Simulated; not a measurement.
# Mg4Si2, a composed functional: a self-consistent calculation at fixed positions

Program: an electronic-structure code (development build), plane waves with its own PAW datasets. The cell is strained, with displaced atoms. It was generated, and needn't be a real material.

## Input

Lengths are in Å, energies in eV and positions fractional. Keys for the starting density, mixing and convergence are left out.

```yaml
crystal:
  lattice:
    - [-3.102437, 0.037245, 3.344681]
    - [3.084789, 0.066319, 3.327032]
    - [0.029074, 6.240639, 0.103564]
  atoms:
    - { symbol: Mg, position: [0.988027, 0.499947, 0.244679] }
    - { symbol: Mg, position: [0.485186, 0.003008, 0.74331] }
    - { symbol: Mg, position: [0.987973, 0.503619, 0.757532] }
    - { symbol: Mg, position: [0.48112, 0.010883, 0.252351] }
    - { symbol: Si, position: [0.002959, 0.999329, 0.99623] }
    - { symbol: Si, position: [0.493324, 0.497179, 0.507327] }
kpoints:
  mp_grid: { grid: [3, 3, 2], shift: [0, 0, 0] }
magnetization:
  spin_polarized: false
scf:
  occupations: { method: fermi_dirac, width: 0.1268 }
hamiltonian:
  pseudopotentials: { kind: paw }
  xc:
    exchange: pbe
    correlation: pbe
    exx: [{ coeff: 0.205, omega: 0.55 }, { coeff: 0.091 }]
basis:
  ecutwfc: 420
```

## Result

The hybrid ran on the mesh above. Its free energy and density were then corrected to a 4×4×3 mesh, by adding the change that a PBE run showed between the two meshes.

- Free energy: -8969.5107 eV per cell, -1494.9184 eV per atom (its zero depends on the PAW datasets)
- Valence electrons: 48
- k-points at the start of the run: 10
- Spin: not polarised

Electrons near each atom are the smooth valence density's integral over a sphere (radii in Å: Mg 1.40, Si 1.40). The spheres may overlap, only waves up to 11 Å⁻¹ are summed, and the values aren't ionic charges.

| Atom | Electrons |
|---|---|
| Mg 1 | 8.92 |
| Mg 2 | 8.96 |
| Mg 3 | 8.95 |
| Mg 4 | 8.92 |
| Si 5 | 3.35 |
| Si 6 | 3.34 |

Long-wave Fourier components of the smooth valence density, as its integral over the cell times exp(-iG·r), in electrons:

| h k l | d, Å | Re | Im |
|---|---|---|---|
| 0 0 1 | 6.238 | 0.21 | 0.22 |
| 1 0 0 | 4.549 | 0.05 | -0.66 |
| 0 1 0 | 4.523 | -0.02 | -0.58 |
| 0 1 1 | 3.713 | 2.12 | 0.04 |
| 1 0 1 | 3.702 | 4.59 | 0.06 |
| 1 0 -1 | 3.650 | 4.84 | 0.18 |
| 0 1 -1 | 3.613 | 3.00 | 0.09 |
| 1 1 0 | 3.334 | -26.5 | -1.81 |
| 0 0 2 | 3.119 | -26.2 | -0.25 |
| 1 -1 0 | 3.094 | -26.0 | -3.39 |
| 1 1 1 | 2.981 | -0.16 | -0.02 |
| 1 1 -1 | 2.902 | -0.17 | -0.19 |
| 1 -1 -1 | 2.782 | 0.19 | -0.05 |
| 1 -1 1 | 2.761 | -0.51 | -0.03 |

This state isn't known to be the ground state.
